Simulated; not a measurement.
# BrSb3K, a composed functional: a self-consistent calculation at fixed positions

Program: an electronic-structure code (development build), plane waves with its own PAW datasets. The cell is a known structure type with other elements put in, at an estimated volume. It was generated, and needn't be a real material.

## Input

Lengths are in Å, energies in eV and positions fractional. Keys for the starting density, mixing and convergence are left out.

```yaml
crystal:
  lattice:
    - [3.588211, 2.071649, 2.990062]
    - [-3.588211, 2.071649, 2.990062]
    - [0.0, -4.143309, 2.990062]
  atoms:
    - { symbol: Br, position: [0.5, 0.5, 0.5] }
    - { symbol: Sb, position: [0.5442, 0.1072, 0.5442] }
    - { symbol: Sb, position: [0.5442, 0.5442, 0.1072] }
    - { symbol: Sb, position: [0.1072, 0.5442, 0.5442] }
    - { symbol: K, position: [0.0093, 0.0093, 0.0093] }
kpoints:
  mp_grid: { grid: [4, 4, 4], shift: [0.0, 0.0, 0.0] }
magnetization:
  spin_polarized: false
scf:
  occupations: { method: gaussian, width: 0.0334 }
  lower_state_search: "off"
hamiltonian:
  pseudopotentials: { kind: paw }
  xc: { exchange: { b88: 0.25, rpw86: 0.75 }, correlation: pbe }
basis:
  ecutwfc: 420
```

## Result

- Free energy: -23931.8131 eV per cell, -4786.3626 eV per atom (its zero depends on the PAW datasets)
- Energy extrapolated to zero smearing: -23931.8119 eV per cell
- Valence electrons: 61
- k-points at the start of the run: 13
- Spin: not polarised

Electrons near each atom are the smooth valence density's integral over a sphere (radii in Å: Br 1.40, Sb 1.40, K 1.40). The spheres may overlap, only waves up to 11 Å⁻¹ are summed, and the values aren't ionic charges.

| Atom | Electrons |
|---|---|
| Br 1 | 7.92 |
| Sb 2 | 13.67 |
| Sb 3 | 13.67 |
| Sb 4 | 13.67 |
| K 5 | 7.89 |

Long-wave Fourier components of the smooth valence density, as its integral over the cell times exp(-iG·r), in electrons:

| h k l | d, Å | Re | Im |
|---|---|---|---|
| 0 0 1 | 5.109 | -11.7 | -1.36 |
| 0 1 0 | 5.109 | -11.7 | -1.36 |
| 1 0 0 | 5.109 | -11.7 | -1.36 |
| 0 1 1 | 3.637 | 6.23 | 10.6 |
| 1 0 1 | 3.637 | 6.23 | 10.6 |
| 1 1 0 | 3.637 | 6.23 | 10.6 |
| 0 1 -1 | 3.588 | 0.69 | 0.00 |
| 1 0 -1 | 3.588 | 0.69 | 0.00 |
| 1 -1 0 | 3.588 | 0.69 | 0.00 |
| 1 1 1 | 2.990 | 11.0 | -25.8 |
| 1 1 -1 | 2.936 | 24.5 | -10.1 |
| 1 -1 1 | 2.936 | 24.5 | -10.1 |
| 1 -1 -1 | 2.936 | 24.5 | 10.1 |
| 0 0 2 | 2.554 | 21.0 | -16.1 |

This state isn't known to be the ground state.
